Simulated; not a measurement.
# Ti4In2, PBE: a self-consistent calculation at fixed positions

Program: an electronic-structure code (development build), plane waves with its own PAW datasets. The cell is a known structure type with other elements put in, then strained and with its atoms displaced. It was generated, and needn't be a real material.

## Input

Lengths are in Å, energies in eV and positions fractional. Keys for the starting density, mixing and convergence are left out.

```yaml
crystal:
  lattice:
    - [4.37369, 0.08612, -0.028267]
    - [-2.112263, 4.089772, -0.027995]
    - [-0.034628, -0.059592, 5.773657]
  atoms:
    - { symbol: Ti, position: [0.334315, 0.657874, 0.734732] }
    - { symbol: Ti, position: [0.650342, 0.328626, 0.240198] }
    - { symbol: In, position: [0.354469, 0.669189, 0.241853] }
    - { symbol: In, position: [0.666862, 0.325593, 0.763784] }
    - { symbol: Ti, position: [0.983214, 0.004553, 0.988427] }
    - { symbol: Ti, position: [0.998683, 0.986615, 0.499552] }
kpoints:
  mp_grid: { grid: [5, 4, 3], shift: [0.5, 0.5, 0.0] }
magnetization:
  spin_polarized: false
scf:
  occupations: { method: cold, width: 0.2823 }
  lower_state_search: "off"
hamiltonian:
  pseudopotentials: { kind: paw }
  xc: pbe
basis:
  ecutwfc: 420
```

## Result

- Free energy: -21194.1010 eV per cell, -3532.3502 eV per atom (its zero depends on the PAW datasets)
- Energy extrapolated to zero smearing: -21194.1227 eV per cell
- Valence electrons: 74
- k-points at the start of the run: 30
- Spin: not polarised

Electrons near each atom are the smooth valence density's integral over a sphere (radii in Å: Ti 1.40, In 1.40). The spheres may overlap, only waves up to 11 Å⁻¹ are summed, and the values aren't ionic charges.

| Atom | Electrons |
|---|---|
| Ti 1 | 11.02 |
| Ti 2 | 11.04 |
| In 3 | 11.92 |
| In 4 | 11.92 |
| Ti 5 | 10.92 |
| Ti 6 | 10.88 |

Long-wave Fourier components of the smooth valence density, as its integral over the cell times exp(-iG·r), in electrons:

| h k l | d, Å | Re | Im |
|---|---|---|---|
| 0 0 1 | 5.772 | 1.14 | 0.68 |
| 0 1 0 | 4.130 | -0.21 | -0.04 |
| 1 0 0 | 3.925 | -2.34 | 1.24 |
| 1 -1 0 | 3.805 | 1.06 | 1.18 |
| 0 1 -1 | 3.391 | -1.42 | -2.52 |
| 0 1 1 | 3.327 | 0.72 | -2.00 |
| 1 0 -1 | 3.277 | -0.01 | -0.03 |
| 1 0 1 | 3.216 | -1.11 | 4.15 |
| 1 -1 -1 | 3.178 | -0.71 | 1.03 |
| 1 -1 1 | 3.175 | -0.24 | -0.36 |
| 0 0 2 | 2.886 | -14.6 | -0.67 |
| 0 1 -2 | 2.389 | 21.4 | -1.00 |
| 1 1 0 | 2.370 | 35.0 | 1.45 |
| 1 0 -2 | 2.348 | 25.9 | -1.18 |

This state isn't known to be the ground state.
